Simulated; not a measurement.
# Pt4Er4Ge8, a composed functional: a self-consistent calculation at fixed positions

Program: an electronic-structure code (development build), plane waves with its own PAW datasets. The cell matches entry 1526084 of the Crystallography Open Database, at 1.004 times its volume per atom.

## Input

Lengths are in Å, energies in eV and positions fractional. Keys for the starting density, mixing and convergence are left out.

```yaml
crystal:
  lattice:
    - [0.0, 0.0, 8.674778]
    - [4.279303, 0.0, 0.0]
    - [2.139652, 8.111949, -4.337389]
  atoms:
    - { symbol: Pt, position: [0.4006, 0.3534, 0.2932] }
    - { symbol: Pt, position: [0.1074, 0.6466, 0.7068] }
    - { symbol: Pt, position: [0.5994, 0.6466, 0.7068] }
    - { symbol: Pt, position: [0.8926, 0.3534, 0.2932] }
    - { symbol: Er, position: [0.6866, 0.8134, 0.3732] }
    - { symbol: Er, position: [0.3134, 0.1866, 0.6268] }
    - { symbol: Ge, position: [0.5848, 0.4152, 0.1696] }
    - { symbol: Ge, position: [0.4152, 0.5848, 0.8304] }
    - { symbol: Ge, position: [0.0753, 0.4247, 0.1506] }
    - { symbol: Ge, position: [0.9247, 0.5753, 0.8494] }
    - { symbol: Er, position: [0.2595, 0.0, 0.0] }
    - { symbol: Er, position: [0.7405, 0.0, 0.0] }
    - { symbol: Ge, position: [0.6324, 0.2091, 0.5818] }
    - { symbol: Ge, position: [0.0506, 0.7909, 0.4182] }
    - { symbol: Ge, position: [0.3676, 0.7909, 0.4182] }
    - { symbol: Ge, position: [0.9494, 0.2091, 0.5818] }
kpoints:
  mp_grid: { grid: [3, 4, 3], shift: [0.0, 0.0, 0.0] }
magnetization:
  spin_polarized: false
scf:
  occupations: { method: fermi_dirac, width: 0.0187 }
  lower_state_search: "off"
hamiltonian:
  pseudopotentials: { kind: paw }
  xc: { exchange: { rpbe: 0.24, slater: 0.76 }, correlation: pbe }
basis:
  ecutwfc: 420
```

## Result

- Free energy: -130101.5449 eV per cell, -8131.3466 eV per atom (its zero depends on the PAW datasets)
- Energy extrapolated to zero smearing: -130101.4546 eV per cell
- Valence electrons: 272
- k-points at the start of the run: 14
- Spin: not polarised

Electrons near each atom are the smooth valence density's integral over a sphere (radii in Å: Pt 1.40, Er 1.40, Ge 1.40). The spheres may overlap, only waves up to 11 Å⁻¹ are summed, and the values aren't ionic charges.

| Atom | Electrons |
|---|---|
| Pt 1 | 17.35 |
| Pt 2 | 17.35 |
| Pt 3 | 17.35 |
| Pt 4 | 17.35 |
| Er 5 | 20.23 |
| Er 6 | 20.23 |
| Ge 7 | 13.44 |
| Ge 8 | 13.44 |
| Ge 9 | 13.00 |
| Ge 10 | 13.00 |
| Er 11 | 19.89 |
| Er 12 | 19.89 |
| Ge 13 | 13.19 |
| Ge 14 | 13.19 |
| Ge 15 | 13.19 |
| Ge 16 | 13.19 |

Long-wave Fourier components of the smooth valence density, as its integral over the cell times exp(-iG·r), in electrons:

| h k l | d, Å | Re | Im |
|---|---|---|---|
| 0 0 1 | 8.112 | -23.3 | 0.00 |
| 1 0 0 | 7.650 | -11.3 | 0.00 |
| 1 0 -1 | 7.650 | -11.3 | 0.00 |
| 1 0 1 | 4.589 | 19.2 | 0.00 |
| 1 0 -2 | 4.589 | 19.2 | 0.00 |
| 2 0 -1 | 4.337 | -28.3 | 0.00 |
| 0 1 0 | 4.138 | -13.2 | 0.00 |
| 0 1 1 | 4.138 | -13.2 | 0.00 |
| 0 0 2 | 4.056 | -8.89 | 0.00 |
| 1 1 0 | 3.838 | -10.3 | 0.00 |
| 1 -1 -1 | 3.838 | -10.3 | 0.00 |
| 2 0 0 | 3.825 | -3.55 | 0.00 |
| 2 0 -2 | 3.825 | -3.55 | 0.00 |
| 1 1 1 | 3.469 | -1.92 | 0.00 |

This state isn't known to be the ground state.
